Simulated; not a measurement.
# Mn4S4, PBE: a self-consistent calculation at fixed positions

Program: an electronic-structure code (development build), plane waves with its own PAW datasets. The cell is strained, with displaced atoms. It was generated, and needn't be a real material.

## Input

Lengths are in Å, energies in eV and positions fractional. Keys for the starting density, mixing and convergence are left out.

```yaml
crystal:
  lattice:
    - [-0.001187, 0.002049, 5.522893]
    - [5.529524, -0.004656, -0.001187]
    - [2.759512, 5.532483, 2.762902]
  atoms:
    - { symbol: Mn, position: [0.996057, 0.977592, 0.006304] }
    - { symbol: Mn, position: [0.478462, 0.498115, 0.969796] }
    - { symbol: Mn, position: [0.786146, 0.24996, 0.472558] }
    - { symbol: Mn, position: [0.228882, 0.753134, 0.489839] }
    - { symbol: S, position: [0.095575, 0.0877, 0.261549] }
    - { symbol: S, position: [0.611004, 0.632504, 0.262119] }
    - { symbol: S, position: [0.888747, 0.366296, 0.732887] }
    - { symbol: S, position: [0.410074, 0.915933, 0.736104] }
kpoints:
  mp_grid: { grid: [4, 4, 3], shift: [0.0, 0.0, 0.5] }
magnetization:
  spin_polarized: false
scf:
  occupations: { method: cold, width: 0.0339 }
  lower_state_search: "off"
hamiltonian:
  pseudopotentials: { kind: paw }
  xc: pbe
basis:
  ecutwfc: 420
```

## Result

- Free energy: -19201.3470 eV per cell, -2400.1684 eV per atom (its zero depends on the PAW datasets)
- Energy extrapolated to zero smearing: -19201.3477 eV per cell
- Valence electrons: 84
- k-points at the start of the run: 26
- Spin: not polarised

Electrons near each atom are the smooth valence density's integral over a sphere (radii in Å: Mn 1.40, S 1.32). The spheres may overlap, only waves up to 11 Å⁻¹ are summed, and the values aren't ionic charges.

| Atom | Electrons |
|---|---|
| Mn 1 | 14.37 |
| Mn 2 | 14.09 |
| Mn 3 | 14.54 |
| Mn 4 | 14.41 |
| S 5 | 5.54 |
| S 6 | 5.31 |
| S 7 | 5.35 |
| S 8 | 5.35 |

Long-wave Fourier components of the smooth valence density, as its integral over the cell times exp(-iG·r), in electrons:

| h k l | d, Å | Re | Im |
|---|---|---|---|
| 0 0 1 | 5.534 | -1.66 | -1.17 |
| 0 1 0 | 4.950 | 1.82 | 1.56 |
| 1 0 1 | 4.943 | -2.73 | -5.28 |
| 0 1 1 | 4.943 | 0.55 | -1.28 |
| 1 0 0 | 4.940 | 4.61 | -0.79 |
| 1 -1 0 | 3.909 | 0.26 | 1.69 |
| 1 1 1 | 3.907 | -0.63 | 1.64 |
| 1 -1 1 | 3.195 | 42.1 | -8.10 |
| 1 1 0 | 3.193 | 42.2 | -8.79 |
| 1 1 2 | 3.191 | 40.9 | 21.3 |
| 1 -1 -1 | 3.190 | 42.1 | 6.56 |
| 0 1 -1 | 3.071 | -0.37 | 3.70 |
| 1 0 2 | 3.069 | 3.03 | -5.99 |
| 1 0 -1 | 3.067 | -4.72 | 2.38 |

This state isn't known to be the ground state.
